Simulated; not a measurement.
# Nd2Cl2O4H4, PBE: a self-consistent calculation at fixed positions

Program: an electronic-structure code (development build), plane waves with its own PAW datasets. The cell matches entry 4315690 of the Crystallography Open Database, at 1.040 times its volume per atom.

## Input

Lengths are in Å, energies in eV and positions fractional. Keys for the starting density, mixing and convergence are left out.

```yaml
crystal:
  lattice:
    - [6.280175, 0.0, 0.0]
    - [0.0, 3.922323, 0.0]
    - [-2.730387, 0.0, 6.337444]
  atoms:
    - { symbol: Nd, position: [0.31163, 0.25, 0.13384] }
    - { symbol: Nd, position: [0.68837, 0.75, 0.86616] }
    - { symbol: Cl, position: [0.2465, 0.75, 0.4404] }
    - { symbol: Cl, position: [0.7535, 0.25, 0.5596] }
    - { symbol: O, position: [0.0995, 0.75, 0.9196] }
    - { symbol: O, position: [0.9005, 0.25, 0.0804] }
    - { symbol: H, position: [0.1131, 0.75, 0.781] }
    - { symbol: H, position: [0.8869, 0.25, 0.219] }
    - { symbol: O, position: [0.5752, 0.75, 0.1665] }
    - { symbol: O, position: [0.4248, 0.25, 0.8335] }
    - { symbol: H, position: [0.7117, 0.75, 0.3033] }
    - { symbol: H, position: [0.2883, 0.25, 0.6967] }
kpoints:
  mp_grid: { grid: [3, 5, 3], shift: [0.5, 0.0, 0.5] }
magnetization:
  spin_polarized: false
scf:
  occupations: { method: fermi_dirac }
  lower_state_search: "off"
hamiltonian:
  pseudopotentials: { kind: paw }
  xc: pbe
basis:
  ecutwfc: 420
```

## Result

- Free energy: -19165.0343 eV per cell, -1597.0862 eV per atom (its zero depends on the PAW datasets)
- Energy extrapolated to zero smearing: -19164.3986 eV per cell
- Valence electrons: 70
- k-points at the start of the run: 15
- Spin: not polarised

Electrons near each atom are the smooth valence density's integral over a sphere (radii in Å: Nd 1.40, Cl 1.28, O 0.95, H 0.66). The spheres may overlap, only waves up to 11 Å⁻¹ are summed, and the values aren't ionic charges.

| Atom | Electrons |
|---|---|
| Nd 1 | 11.40 |
| Nd 2 | 11.40 |
| Cl 3 | 6.23 |
| Cl 4 | 6.23 |
| O 5 | 5.83 |
| O 6 | 5.83 |
| H 7 | 0.99 |
| H 8 | 0.99 |
| O 9 | 5.83 |
| O 10 | 5.83 |
| H 11 | 0.99 |
| H 12 | 0.99 |

Long-wave Fourier components of the smooth valence density, as its integral over the cell times exp(-iG·r), in electrons:

| h k l | d, Å | Re | Im |
|---|---|---|---|
| 0 0 1 | 6.337 | 19.3 | 0.00 |
| 1 0 0 | 5.768 | -8.06 | 0.00 |
| 1 0 -1 | 5.479 | 6.65 | 0.00 |
| 1 0 1 | 3.613 | -6.93 | 0.00 |
| 1 0 -2 | 3.403 | 8.59 | 0.00 |
| 0 1 1 | 3.335 | -4.35 | 0.00 |
| 0 1 -1 | 3.335 | 4.35 | 0.00 |
| 1 1 0 | 3.243 | -4.52 | 0.00 |
| 1 -1 0 | 3.243 | 4.52 | 0.00 |
| 1 1 -1 | 3.189 | -4.67 | 0.00 |
| 1 -1 -1 | 3.189 | 4.67 | 0.00 |
| 0 0 2 | 3.169 | 2.58 | 0.00 |
| 2 0 -1 | 3.134 | 0.69 | 0.00 |
| 2 0 0 | 2.884 | -8.25 | 0.00 |

This state isn't known to be the ground state.
